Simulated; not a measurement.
# N2CCl2Sr2PrSi2Os2, PBE: a self-consistent calculation at fixed positions

Program: an electronic-structure code (development build), plane waves with its own PAW datasets. The cell is a stack of two films. It was generated, and needn't be a real material.

## Input

Lengths are in Å, energies in eV and positions fractional. Keys for the starting density, mixing and convergence are left out.

```yaml
crystal:
  lattice:
    - [5.630938, -0.002249, 0.001573]
    - [1.649414, -3.921246, -0.005631]
    - [0.003289, 0.018063, 11.781873]
  atoms:
    - { symbol: "N", position: [0.956055, 0.965421, 0.341782] }
    - { symbol: "N", position: [0.460163, 0.218366, 0.263794] }
    - { symbol: C, position: [0.706554, 0.104404, 0.302388] }
    - { symbol: Cl, position: [0.511856, 0.688481, 0.507492] }
    - { symbol: Cl, position: [0.891247, 0.4639, 0.088699] }
    - { symbol: Sr, position: [0.286252, 0.828348, 0.16733] }
    - { symbol: Sr, position: [0.124976, 0.364931, 0.432201] }
    - { symbol: Pr, position: [0.403439, 0.277847, 0.815076] }
    - { symbol: Si, position: [0.783821, 0.56161, 0.933711] }
    - { symbol: Si, position: [0.042363, 0.935455, 0.683715] }
    - { symbol: Os, position: [0.810717, 0.544757, 0.719055] }
    - { symbol: Os, position: [0.98325, 0.993513, 0.911973] }
kpoints:
  mp_grid: { grid: [4, 5, 2], shift: [0.5, 0.5, 0.5] }
magnetization:
  spin_polarized: false
scf:
  occupations: { method: fermi_dirac }
  lower_state_search: "off"
hamiltonian:
  pseudopotentials: { kind: paw }
  xc: pbe
basis:
  ecutwfc: 420
```

## Result

- Free energy: -41244.6976 eV per cell, -3437.0581 eV per atom (its zero depends on the PAW datasets)
- Energy extrapolated to zero smearing: -41244.4325 eV per cell
- Valence electrons: 101
- k-points at the start of the run: 20
- Spin: not polarised

Electrons near each atom are the smooth valence density's integral over a sphere (radii in Å: N 1.02, C 1.06, Cl 1.28, Sr 1.40, Pr 1.40, Si 1.40, Os 1.40). The spheres may overlap, only waves up to 11 Å⁻¹ are summed, and the values aren't ionic charges.

| Atom | Electrons |
|---|---|
| N 1 | 5.03 |
| N 2 | 5.06 |
| C 3 | 4.37 |
| Cl 4 | 6.19 |
| Cl 5 | 6.49 |
| Sr 6 | 8.05 |
| Sr 7 | 8.03 |
| Pr 8 | 10.36 |
| Si 9 | 4.34 |
| Si 10 | 3.31 |
| Os 11 | 14.71 |
| Os 12 | 14.87 |

Long-wave Fourier components of the smooth valence density, as its integral over the cell times exp(-iG·r), in electrons:

| h k l | d, Å | Re | Im |
|---|---|---|---|
| 0 0 1 | 11.782 | 7.60 | 11.5 |
| 0 0 2 | 5.891 | -12.8 | 15.0 |
| 1 0 0 | 5.190 | 14.6 | 4.89 |
| 1 0 1 | 4.752 | -3.03 | 6.59 |
| 1 0 -1 | 4.746 | 19.7 | -4.03 |
| 1 1 0 | 3.952 | 1.96 | -6.14 |
| 0 0 3 | 3.927 | -5.25 | -4.34 |
| 0 1 0 | 3.921 | -1.33 | -3.03 |
| 1 0 2 | 3.897 | 10.3 | 2.50 |
| 1 0 -2 | 3.891 | 4.90 | -11.2 |
| 1 1 -1 | 3.749 | 5.12 | 6.42 |
| 1 1 1 | 3.744 | 13.8 | -2.66 |
| 0 1 -1 | 3.724 | 9.09 | 8.71 |
| 0 1 1 | 3.717 | 8.45 | -10.4 |

This state isn't known to be the ground state.
